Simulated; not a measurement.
# O8Nb2Ga2F, a composed functional: a self-consistent calculation at fixed positions

Program: an electronic-structure code (development build), plane waves with its own PAW datasets. The cell is a crystal's, with a point defect. It was generated, and needn't be a real material.

## Input

Lengths are in Å, energies in eV and positions fractional. Keys for the starting density, mixing and convergence are left out.

```yaml
crystal:
  lattice:
    - [0.006084, 3.873122, 0.012404]
    - [6.394467, -1.926406, -0.003267]
    - [2.051834, -0.017327, -6.475394]
  atoms:
    - { symbol: O, position: [0.09355, 0.282271, 0.480156] }
    - { symbol: O, position: [0.835217, 0.755255, 0.491709] }
    - { symbol: O, position: [0.280085, 0.524196, 0.863557] }
    - { symbol: O, position: [0.731274, 0.45694, 0.148245] }
    - { symbol: Nb, position: [0.126404, 0.203808, 0.768782] }
    - { symbol: Nb, position: [0.898661, 0.820919, 0.226379] }
    - { symbol: O, position: [0.364757, 0.75006, 0.202475] }
    - { symbol: O, position: [0.699376, 0.276689, 0.797799] }
    - { symbol: O, position: [0.11333, 0.106356, 0.156577] }
    - { symbol: O, position: [0.968099, 0.909261, 0.832014] }
    - { symbol: Ga, position: [0.177705, 0.38304, 0.170302] }
    - { symbol: Ga, position: [0.846047, 0.609479, 0.814617] }
    - { symbol: F, position: [0.54513, 0.092439, 0.437435] }
kpoints:
  mp_grid: { grid: [5, 3, 3], shift: [0.0, 0.5, 0.0] }
magnetization:
  spin_polarized: false
scf:
  occupations: { method: gaussian, width: 0.0108 }
  lower_state_search: "off"
hamiltonian:
  pseudopotentials: { kind: paw }
  xc:
    exchange: { pbe: { weight: 1.0, kappa: 1.043, mu: 0.1423 } }
    correlation: { pbe: { weight: 1.0, beta: 0.0513 } }
basis:
  ecutwfc: 420
```

## Result

- Free energy: -21824.0690 eV per cell, -1678.7745 eV per atom (its zero depends on the PAW datasets)
- Energy extrapolated to zero smearing: -21824.0680 eV per cell
- Valence electrons: 107
- k-points at the start of the run: 23
- Spin: not polarised

Electrons near each atom are the smooth valence density's integral over a sphere (radii in Å: O 0.95, Nb 1.40, Ga 1.40, F 0.96). The spheres may overlap, only waves up to 11 Å⁻¹ are summed, and the values aren't ionic charges.

| Atom | Electrons |
|---|---|
| O 1 | 5.58 |
| O 2 | 5.76 |
| O 3 | 5.71 |
| O 4 | 5.65 |
| Nb 5 | 12.11 |
| Nb 6 | 12.52 |
| O 7 | 5.71 |
| O 8 | 5.74 |
| O 9 | 5.87 |
| O 10 | 5.77 |
| Ga 11 | 12.82 |
| Ga 12 | 12.37 |
| F 13 | 6.48 |

Long-wave Fourier components of the smooth valence density, as its integral over the cell times exp(-iG·r), in electrons:

| h k l | d, Å | Re | Im |
|---|---|---|---|
| 0 0 1 | 6.476 | 11.9 | -3.22 |
| 0 1 0 | 6.099 | -7.95 | -5.48 |
| 0 1 1 | 5.311 | -6.02 | -2.52 |
| 0 1 -1 | 3.893 | -16.9 | 5.50 |
| 1 0 0 | 3.697 | 25.1 | 0.30 |
| 1 -1 0 | 3.686 | 18.9 | -0.89 |
| 1 -1 -1 | 3.346 | -3.87 | -0.50 |
| 1 0 1 | 3.335 | -1.98 | -0.65 |
| 0 1 2 | 3.302 | 0.61 | 0.42 |
| 0 0 2 | 3.238 | -25.9 | 3.94 |
| 0 2 1 | 3.150 | 28.5 | 4.89 |
| 1 0 -1 | 3.099 | 14.5 | -9.30 |
| 1 -1 1 | 3.078 | 12.8 | -0.20 |
| 0 2 0 | 3.050 | -11.2 | 0.92 |

This state isn't known to be the ground state.
